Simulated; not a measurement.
# In8Co4Al, r2SCAN: a self-consistent calculation at fixed positions

Program: an electronic-structure code (development build), plane waves with its own PAW datasets. The cell is a crystal's, with a point defect. It was generated, and needn't be a real material.

## Input

Lengths are in Å, energies in eV and positions fractional. Keys for the starting density, mixing and convergence are left out.

```yaml
crystal:
  lattice:
    - [-4.70694, -0.022031, 2.822477]
    - [-0.122006, -0.054756, 5.427783]
    - [-0.071152, 9.027976, 2.621391]
  atoms:
    - { symbol: In, position: [0.762884, 0.489936, 0.425769] }
    - { symbol: In, position: [0.754905, 0.75169, 0.07024] }
    - { symbol: In, position: [0.196968, 0.498215, 0.577496] }
    - { symbol: In, position: [0.262002, 0.290777, 0.911241] }
    - { symbol: In, position: [0.088788, 0.946288, 0.280537] }
    - { symbol: In, position: [0.431801, 0.340485, 0.24548] }
    - { symbol: In, position: [0.893074, 0.05272, 0.765321] }
    - { symbol: In, position: [0.563593, 0.719234, 0.746816] }
    - { symbol: Co, position: [0.736752, 0.265486, 0.993071] }
    - { symbol: Co, position: [0.749463, 0.028512, 0.501766] }
    - { symbol: Co, position: [0.239213, 0.769179, 0.016126] }
    - { symbol: Co, position: [0.269162, 0.994027, 0.487343] }
    - { symbol: Al, position: [0.500171, 0.814502, 0.245885] }
kpoints:
  mp_grid: { grid: [4, 4, 2], shift: [0.5, 0.5, 0.0] }
magnetization:
  spin_polarized: false
scf:
  occupations: { method: fermi_dirac }
  lower_state_search: "off"
hamiltonian:
  pseudopotentials: { kind: paw }
  xc: r2scan
basis:
  ecutwfc: 500
```

## Result

- Free energy: -65950.3657 eV per cell, -5073.1051 eV per atom (its zero depends on the PAW datasets)
- Energy extrapolated to zero smearing: -65950.2121 eV per cell
- Valence electrons: 175
- k-points at the start of the run: 16
- Spin: not polarised

Electrons near each atom are the smooth valence density's integral over a sphere (radii in Å: In 1.40, Co 1.39, Al 1.40). The spheres may overlap, only waves up to 11 Å⁻¹ are summed, and the values aren't ionic charges.

| Atom | Electrons |
|---|---|
| In 1 | 11.91 |
| In 2 | 11.92 |
| In 3 | 11.51 |
| In 4 | 11.47 |
| In 5 | 12.03 |
| In 6 | 11.69 |
| In 7 | 11.53 |
| In 8 | 11.47 |
| Co 9 | 16.68 |
| Co 10 | 16.75 |
| Co 11 | 16.67 |
| Co 12 | 16.74 |
| Al 13 | 4.10 |

Long-wave Fourier components of the smooth valence density, as its integral over the cell times exp(-iG·r), in electrons:

| h k l | d, Å | Re | Im |
|---|---|---|---|
| 0 0 1 | 9.054 | -1.32 | -2.99 |
| 1 0 0 | 4.642 | -2.03 | 1.32 |
| 1 1 0 | 4.640 | 26.1 | 1.74 |
| 1 1 1 | 4.602 | 14.4 | -1.90 |
| 0 0 2 | 4.527 | 40.6 | 5.92 |
| 0 1 0 | 4.471 | 19.5 | 0.28 |
| 0 1 1 | 4.431 | -13.4 | 2.28 |
| 1 0 1 | 4.136 | -7.43 | 2.56 |
| 1 0 -1 | 4.126 | 1.13 | -0.06 |
| 1 1 -1 | 3.777 | 12.3 | 9.12 |
| 1 1 2 | 3.717 | 16.9 | 4.58 |
| 0 1 -1 | 3.688 | -15.0 | 1.76 |
| 0 1 2 | 3.622 | 24.7 | 1.72 |
| 1 0 2 | 3.246 | 2.76 | 3.35 |

This state isn't known to be the ground state.
